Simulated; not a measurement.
# HfF2N, a composed functional: a self-consistent calculation at fixed positions

Program: an electronic-structure code (development build), plane waves with its own PAW datasets. The system is an isolated atom, molecule or cluster in a periodic box.

## Input

Lengths are in Å, energies in eV and positions fractional. Keys for the starting density, mixing and convergence are left out.

```yaml
crystal:
  lattice:
    - [12.072544, 0.0, 0.0]
    - [0.0, 12.072544, 0.0]
    - [0.0, 0.0, 12.072544]
  atoms:
    - { symbol: Hf, position: [0.5, 0.5, 0.5] }
    - { symbol: F, position: [0.675215898, 0.5, 0.571981637] }
    - { symbol: F, position: [0.412392051, 0.651741419, 0.571981637] }
    - { symbol: "N", position: [0.414829141, 0.352479745, 0.569979242] }
kpoints:
  mp_grid: { grid: [1, 1, 1], shift: [0.0, 0.0, 0.0] }
magnetization:
  spin_polarized: false
scf:
  occupations: { method: gaussian, width: 0.0289 }
  lower_state_search: "off"
hamiltonian:
  pseudopotentials: { kind: paw }
  xc: { exchange: { b88: 0.59, pbe: 0.41 }, correlation: lyp }
total_charge: 1
basis:
  ecutwfc: 420
```

## Result

- Free energy: -17724.2622 eV per cell, -4431.0656 eV per atom (its zero depends on the PAW datasets)
- Energy extrapolated to zero smearing: -17724.2469 eV per cell
- Valence electrons: 44
- k-points at the start of the run: 1
- Spin: not polarised

Electrons near each atom are the smooth valence density's integral over a sphere (radii in Å: Hf 1.40, F 0.96, N 1.02). The spheres may overlap, only waves up to 11 Å⁻¹ are summed, and the values aren't ionic charges.

| Atom | Electrons |
|---|---|
| Hf 1 | 23.42 |
| F 2 | 6.50 |
| F 3 | 6.50 |
| N 4 | 4.18 |

Long-wave Fourier components of the smooth valence density, as its integral over the cell times exp(-iG·r), in electrons:

| h k l | d, Å | Re | Im |
|---|---|---|---|
| 0 0 1 | 12.072 | -41.1 | 8.48 |
| 0 1 0 | 12.072 | -38.0 | 1.89 |
| 1 0 0 | 12.072 | -37.4 | 0.12 |
| 0 1 1 | 8.537 | 35.0 | -7.88 |
| 0 1 -1 | 8.537 | 36.7 | 4.51 |
| 1 0 1 | 8.537 | 35.1 | -6.01 |
| 1 0 -1 | 8.537 | 35.3 | 5.77 |
| 1 1 0 | 8.537 | 33.4 | -4.25 |
| 1 -1 0 | 8.537 | 31.3 | -1.08 |
| 1 1 1 | 6.970 | -29.8 | 8.25 |
| 1 1 -1 | 6.970 | -33.6 | -0.71 |
| 1 -1 1 | 6.970 | -29.4 | 4.48 |
| 1 -1 -1 | 6.970 | -30.3 | -2.59 |
| 0 0 2 | 6.036 | 33.6 | -14.3 |

This state isn't known to be the ground state.
